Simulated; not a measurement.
# Bi8, PBE: a self-consistent calculation at fixed positions

Program: an electronic-structure code (development build), plane waves with its own PAW datasets. The cell is strained, with displaced atoms. It was generated, and needn't be a real material.

## Input

Lengths are in Å, energies in eV and positions fractional. Keys for the starting density, mixing and convergence are left out.

```yaml
crystal:
  lattice:
    - [0.986627, 2.994578, 5.986493]
    - [3.21442, -2.97075, -0.017116]
    - [5.519521, 3.031338, -6.028271]
  atoms:
    - { symbol: Bi, position: [0.405307, 0.257553, 0.858754] }
    - { symbol: Bi, position: [0.162441, 0.190844, 0.100956] }
    - { symbol: Bi, position: [0.909907, 0.169281, 0.33108] }
    - { symbol: Bi, position: [0.699359, 0.275548, 0.584417] }
    - { symbol: Bi, position: [0.367933, 0.809045, 0.460045] }
    - { symbol: Bi, position: [0.092564, 0.735902, 0.618795] }
    - { symbol: Bi, position: [0.825497, 0.804546, 0.898021] }
    - { symbol: Bi, position: [0.545234, 0.751801, 0.162376] }
kpoints:
  mp_grid: { grid: [3, 4, 3], shift: [0.0, 0.5, 0.5] }
magnetization:
  spin_polarized: false
scf:
  occupations: { method: fermi_dirac }
  lower_state_search: "off"
hamiltonian:
  pseudopotentials: { kind: paw }
  xc: pbe
basis:
  ecutwfc: 420
```

## Result

- Free energy: -99168.4428 eV per cell, -12396.0553 eV per atom (its zero depends on the PAW datasets)
- Energy extrapolated to zero smearing: -99168.3752 eV per cell
- Valence electrons: 120
- k-points at the start of the run: 18
- Spin: not polarised

Electrons near each atom are the smooth valence density's integral over a sphere (radii in Å: Bi 1.40). The spheres may overlap, only waves up to 11 Å⁻¹ are summed, and the values aren't ionic charges.

| Atom | Electrons |
|---|---|
| Bi 1 | 12.85 |
| Bi 2 | 12.93 |
| Bi 3 | 12.95 |
| Bi 4 | 12.95 |
| Bi 5 | 13.03 |
| Bi 6 | 13.05 |
| Bi 7 | 12.87 |
| Bi 8 | 12.88 |

Long-wave Fourier components of the smooth valence density, as its integral over the cell times exp(-iG·r), in electrons:

| h k l | d, Å | Re | Im |
|---|---|---|---|
| 0 0 1 | 7.989 | -3.91 | -0.11 |
| 1 0 0 | 6.249 | -1.46 | -0.54 |
| 1 0 -1 | 5.994 | -1.91 | -1.52 |
| 1 0 1 | 4.275 | -5.57 | -1.73 |
| 0 1 0 | 4.225 | 13.3 | 0.83 |
| 0 1 1 | 4.038 | -0.46 | -12.0 |
| 1 0 -2 | 4.036 | 4.63 | -3.44 |
| 0 0 2 | 3.994 | 8.56 | -4.49 |
| 1 -1 -1 | 3.950 | 9.08 | 5.17 |
| 1 -1 0 | 3.720 | 3.27 | 3.11 |
| 0 1 -1 | 3.491 | 3.19 | 2.34 |
| 1 -1 -2 | 3.385 | -5.87 | -17.7 |
| 1 1 0 | 3.315 | 5.94 | -4.40 |
| 2 0 -1 | 3.311 | 3.05 | 8.80 |

This state isn't known to be the ground state.
